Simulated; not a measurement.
# NiNb2B2, a composed functional: a self-consistent calculation at fixed positions

Program: an electronic-structure code (development build), plane waves with its own PAW datasets. The cell is a known structure type with other elements put in, at an estimated volume. It was generated, and needn't be a real material.

## Input

Lengths are in Å, energies in eV and positions fractional. Keys for the starting density, mixing and convergence are left out.

```yaml
crystal:
  lattice:
    - [0.0, 0.0, 3.21736639]
    - [3.57653803, -2.30173218, 1.60868319]
    - [3.57653803, 2.30173218, -1.60868319]
  atoms:
    - { symbol: Ni, position: [0.0, 0.0, 0.0], spin: 1.4 }
    - { symbol: Nb, position: [0.5, 0.7, 0.7], spin: 0.7 }
    - { symbol: Nb, position: [0.5, 0.3, 0.3], spin: 0.7 }
    - { symbol: B, position: [0.8, 0.7, 0.3] }
    - { symbol: B, position: [0.2, 0.3, 0.7] }
  symmetry: { detect: false, time_reversal: true }
kpoints:
  mp_grid: { grid: [4, 3, 3], shift: [0, 0, 0] }
magnetization:
  spin_polarized: true
scf:
  occupations: { method: methfessel_paxton, width: 0.1214 }
hamiltonian:
  pseudopotentials: { kind: paw }
  xc: { exchange: pbe, correlation: pbe, exx: { coeff: 0.087 } }
basis:
  ecutwfc: 420
```

## Result

The hybrid ran on the mesh above. Its free energy and density were then corrected to a 7×5×5 mesh, by adding the change that a PBE run showed between the two meshes.

- Free energy: -15259.8090 eV per cell, -3051.9618 eV per atom (its zero depends on the PAW datasets)
- Valence electrons: 50
- k-points at the start of the run: 19
- Spin: collinear
- Total spin moment of the cell: about -0.2 μB

Electrons near each atom are the smooth valence density's integral over a sphere (radii in Å: Ni 1.38, Nb 1.40, B 1.15). The spheres may overlap, only waves up to 11 Å⁻¹ are summed, and the values aren't ionic charges. The spin moments are the program's own, from other spheres that don't overlap.

| Atom | Electrons | Spin moment, μB |
|---|---|---|
| Ni 1 | 18.47 | -0.13 |
| Nb 2 | 11.76 | -0.03 |
| Nb 3 | 11.76 | -0.03 |
| B 4 | 3.23 | 0.00 |
| B 5 | 3.23 | 0.00 |

Long-wave Fourier components of the smooth valence density, as its integral over the cell times exp(-iG·r), in electrons:

| h k l | d, Å | Re | Im |
|---|---|---|---|
| 0 0 1 | 3.871 | 8.55 | 0.00 |
| 0 1 0 | 3.871 | 8.55 | 0.00 |
| 0 1 1 | 3.576 | 5.11 | 0.00 |
| 1 0 -1 | 2.934 | 14.9 | 0.00 |
| 1 1 0 | 2.934 | 14.9 | 0.00 |
| 1 0 0 | 2.637 | 1.91 | 0.00 |
| 1 1 -1 | 2.637 | 1.90 | 0.00 |
| 0 1 -1 | 2.302 | 19.8 | 0.00 |
| 1 1 1 | 2.123 | 17.9 | 0.00 |
| 1 -1 -1 | 2.123 | 17.9 | 0.00 |
| 1 0 -2 | 2.123 | 18.0 | 0.00 |
| 1 2 0 | 2.123 | 18.0 | 0.00 |
| 0 1 2 | 2.117 | 17.1 | 0.00 |
| 0 2 1 | 2.117 | 17.1 | 0.00 |

This state isn't known to be the ground state.
